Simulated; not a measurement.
# B2Os3Lu, LDA with spin-orbit coupling: a self-consistent calculation at fixed positions

Program: an electronic-structure code (development build), plane waves with its own PAW datasets. The cell is strained, with displaced atoms. It was generated, and needn't be a real material.

## Input

Lengths are in Å, energies in eV and positions fractional. Keys for the starting density, mixing and convergence are left out.

```yaml
crystal:
  lattice:
    - [5.276363, 0.064306, -0.042106]
    - [-2.582491, 4.656703, 0.064019]
    - [-0.023651, 0.027867, 3.1191]
  atoms:
    - { symbol: B, position: [0.356919, 0.681399, 0.988043] }
    - { symbol: B, position: [0.663303, 0.330538, 0.01338] }
    - { symbol: Os, position: [0.520724, 0.004309, 0.482501], spin: 2, spin_axis: [-0.00758, 0.00893, 0.99993] }
    - { symbol: Os, position: [0.506447, 0.509798, 0.513877], spin: 2, spin_axis: [-0.00758, 0.00893, 0.99993] }
    - { symbol: Os, position: [0.002584, 0.504532, 0.466137], spin: 2, spin_axis: [-0.00758, 0.00893, 0.99993] }
    - { symbol: Lu, position: [0.996796, 0.013628, 0.980637] }
kpoints:
  mp_grid: { grid: [4, 4, 6], shift: [0.5, 0.0, 0.0] }
magnetization:
  noncollinear: true
  spin_orbit: true
scf:
  occupations: { method: fermi_dirac }
hamiltonian:
  pseudopotentials: { kind: paw_fr }
  xc: lda
basis:
  ecutwfc: 420
```

## Result

- Free energy: -48250.3324 eV per cell, -8041.7221 eV per atom (its zero depends on the PAW datasets)
- Energy extrapolated to zero smearing: -48250.2778 eV per cell
- Valence electrons: 79
- k-points at the start of the run: 96
- Spin: spinor wavefunctions, with every site's spin moment under 0.01 μB

Electrons near each atom are the smooth valence density's integral over a sphere (radii in Å: B 1.15, Os 1.40, Lu 1.40). The spheres may overlap, only waves up to 11 Å⁻¹ are summed, and the values aren't ionic charges.

| Atom | Electrons |
|---|---|
| B 1 | 3.37 |
| B 2 | 3.38 |
| Os 3 | 15.37 |
| Os 4 | 15.41 |
| Os 5 | 15.26 |
| Lu 6 | 23.05 |

Long-wave Fourier components of the smooth valence density, as its integral over the cell times exp(-iG·r), in electrons:

| h k l | d, Å | Re | Im |
|---|---|---|---|
| 0 1 0 | 4.687 | 6.47 | -0.94 |
| 1 0 0 | 4.645 | 6.13 | 2.51 |
| 1 -1 0 | 4.550 | 6.39 | 3.65 |
| 0 0 1 | 3.118 | -7.64 | -0.11 |
| 1 1 0 | 2.718 | 10.2 | -0.48 |
| 1 -2 0 | 2.660 | 9.82 | 3.32 |
| 2 -1 0 | 2.637 | 9.66 | 0.16 |
| 0 1 1 | 2.619 | 22.1 | 0.24 |
| 1 -1 -1 | 2.600 | 22.2 | -4.30 |
| 1 0 -1 | 2.595 | 21.8 | -1.22 |
| 1 0 1 | 2.583 | 22.1 | -0.37 |
| 0 1 -1 | 2.575 | 21.9 | -3.76 |
| 1 -1 1 | 2.546 | 21.2 | 5.77 |
| 0 2 0 | 2.344 | 33.1 | -3.93 |

This state isn't known to be the ground state.
